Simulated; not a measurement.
# SbDyAu, a composed functional: a self-consistent calculation at fixed positions

Program: an electronic-structure code (development build), plane waves with its own PAW datasets. The cell is a known structure type with other elements put in, at an estimated volume. It was generated, and needn't be a real material.

## Input

Lengths are in Å, energies in eV and positions fractional. Keys for the starting density, mixing and convergence are left out.

```yaml
crystal:
  lattice:
    - [0.0, 3.395773, 3.395773]
    - [3.395773, 0.0, 3.395773]
    - [3.395773, 3.395773, 0.0]
  atoms:
    - { symbol: Sb, position: [0.0, 0.0, 0.0] }
    - { symbol: Dy, position: [0.5, 0.5, 0.5] }
    - { symbol: Au, position: [0.25, 0.25, 0.25] }
kpoints:
  mp_grid: { grid: [3, 3, 3], shift: [0, 0, 0] }
magnetization:
  spin_polarized: false
scf:
  occupations: { method: fermi_dirac, width: 0.1482 }
hamiltonian:
  pseudopotentials: { kind: paw }
  xc:
    exchange: pbe
    correlation: pbe
    exx: { coeff: 0.161, omega: 0.23 }
basis:
  ecutwfc: 420
```

## Result

The hybrid ran on the mesh above. Its free energy and density were then corrected to a 5×5×5 mesh, by adding the change that a PBE run showed between the two meshes.

- Free energy: -30241.4911 eV per cell, -10080.4970 eV per atom (its zero depends on the PAW datasets)
- Valence electrons: 54
- Spin: not polarised

Electrons near each atom are the smooth valence density's integral over a sphere (radii in Å: Sb 1.40, Dy 1.40, Au 1.40). The spheres may overlap, only waves up to 11 Å⁻¹ are summed, and the values aren't ionic charges.

| Atom | Electrons |
|---|---|
| Sb 1 | 13.12 |
| Dy 2 | 17.93 |
| Au 3 | 17.96 |

Long-wave Fourier components of the smooth valence density, as the integral over the cell of the density times exp(-iG·r), in electrons:

| h k l | d, Å | Re | Im |
|---|---|---|---|
| 0 1 0 | 3.921 | -4.13 | -14.2 |
| 1 0 0 | 3.921 | -4.12 | -14.2 |
| 1 1 1 | 3.921 | -4.13 | 14.2 |
| 0 0 1 | 3.921 | -4.12 | -14.2 |
| 0 1 1 | 3.396 | 10.6 | 0.00 |
| 1 0 1 | 3.396 | 10.6 | 0.00 |
| 1 1 0 | 3.396 | 10.6 | 0.00 |
| 0 1 -1 | 2.401 | 27.0 | 0.00 |
| 1 0 -1 | 2.401 | 27.0 | 0.00 |
| 1 1 2 | 2.401 | 27.0 | 0.00 |
| 1 2 1 | 2.401 | 27.0 | 0.01 |
| 1 -1 0 | 2.401 | 27.0 | 0.00 |
| 2 1 1 | 2.401 | 27.0 | 0.00 |
| 0 2 1 | 2.048 | -3.01 | 7.24 |

A later search on this cell and these settings reached a lower state, so the state above isn't the ground state. Spin polarisation was switched off, and a magnetic state may lie much lower.
